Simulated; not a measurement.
# Br2Pt4, a composed functional: a self-consistent calculation at fixed positions

Program: an electronic-structure code (development build), plane waves with its own PAW datasets. The cell is a known structure type with other elements put in, at an estimated volume, with no exact symmetry. It was generated, and needn't be a real material.

## Input

Lengths are in Å, energies in eV and positions fractional. Keys for the starting density, mixing and convergence are left out.

```yaml
crystal:
  lattice:
    - [-0.05049285, 3.91821158, 3.90336486]
    - [3.78825051, 0.17319509, 3.67967793]
    - [3.92582892, 3.83210306, 0.03561668]
  atoms:
    - { symbol: Br, position: [0.980452, 0.005681, 0.969639] }
    - { symbol: Br, position: [0.282458, 0.252049, 0.228467] }
    - { symbol: Pt, position: [0.632872, 0.62904, 0.635549] }
    - { symbol: Pt, position: [0.172876, 0.639994, 0.598489] }
    - { symbol: Pt, position: [0.608866, 0.608742, 0.11069] }
    - { symbol: Pt, position: [0.631635, 0.122226, 0.632332] }
kpoints:
  mp_grid: { grid: [4, 4, 4], shift: [0.0, 0.5, 0.0] }
magnetization:
  spin_polarized: false
scf:
  occupations: { method: fermi_dirac }
  lower_state_search: "off"
hamiltonian:
  pseudopotentials: { kind: paw }
  xc: { exchange: r2scan, correlation: pbesol }
basis:
  ecutwfc: 500
```

## Result

- Free energy: -55794.9156 eV per cell, -9299.1526 eV per atom (its zero depends on the PAW datasets)
- Energy extrapolated to zero smearing: -55794.8126 eV per cell
- Valence electrons: 86
- k-points at the start of the run: 32
- Spin: not polarised

Electrons near each atom are the smooth valence density's integral over a sphere (radii in Å: Br 1.40, Pt 1.40). The spheres may overlap, only waves up to 11 Å⁻¹ are summed, and the values aren't ionic charges.

| Atom | Electrons |
|---|---|
| Br 1 | 6.02 |
| Br 2 | 6.03 |
| Pt 3 | 17.02 |
| Pt 4 | 16.94 |
| Pt 5 | 17.05 |
| Pt 6 | 17.09 |

Long-wave Fourier components of the smooth valence density, as its integral over the cell times exp(-iG·r), in electrons:

| h k l | d, Å | Re | Im |
|---|---|---|---|
| 1 0 0 | 4.543 | -19.9 | 13.4 |
| 1 1 1 | 4.464 | -13.2 | -14.8 |
| 0 0 1 | 4.402 | -14.2 | 16.4 |
| 0 1 0 | 4.197 | -14.6 | 15.0 |
| 0 1 1 | 3.878 | -2.40 | 0.01 |
| 1 0 1 | 3.781 | -3.53 | 1.20 |
| 1 1 0 | 3.764 | 6.99 | 0.49 |
| 1 0 -1 | 2.771 | 5.60 | 3.76 |
| 2 1 1 | 2.765 | 5.22 | 10.0 |
| 1 1 2 | 2.742 | 5.24 | -2.20 |
| 1 -1 0 | 2.674 | 4.51 | 2.33 |
| 1 2 1 | 2.635 | 3.16 | 3.06 |
| 0 1 -1 | 2.579 | 3.73 | -3.44 |
| 0 1 2 | 2.361 | 9.83 | 15.9 |

This state isn't known to be the ground state.
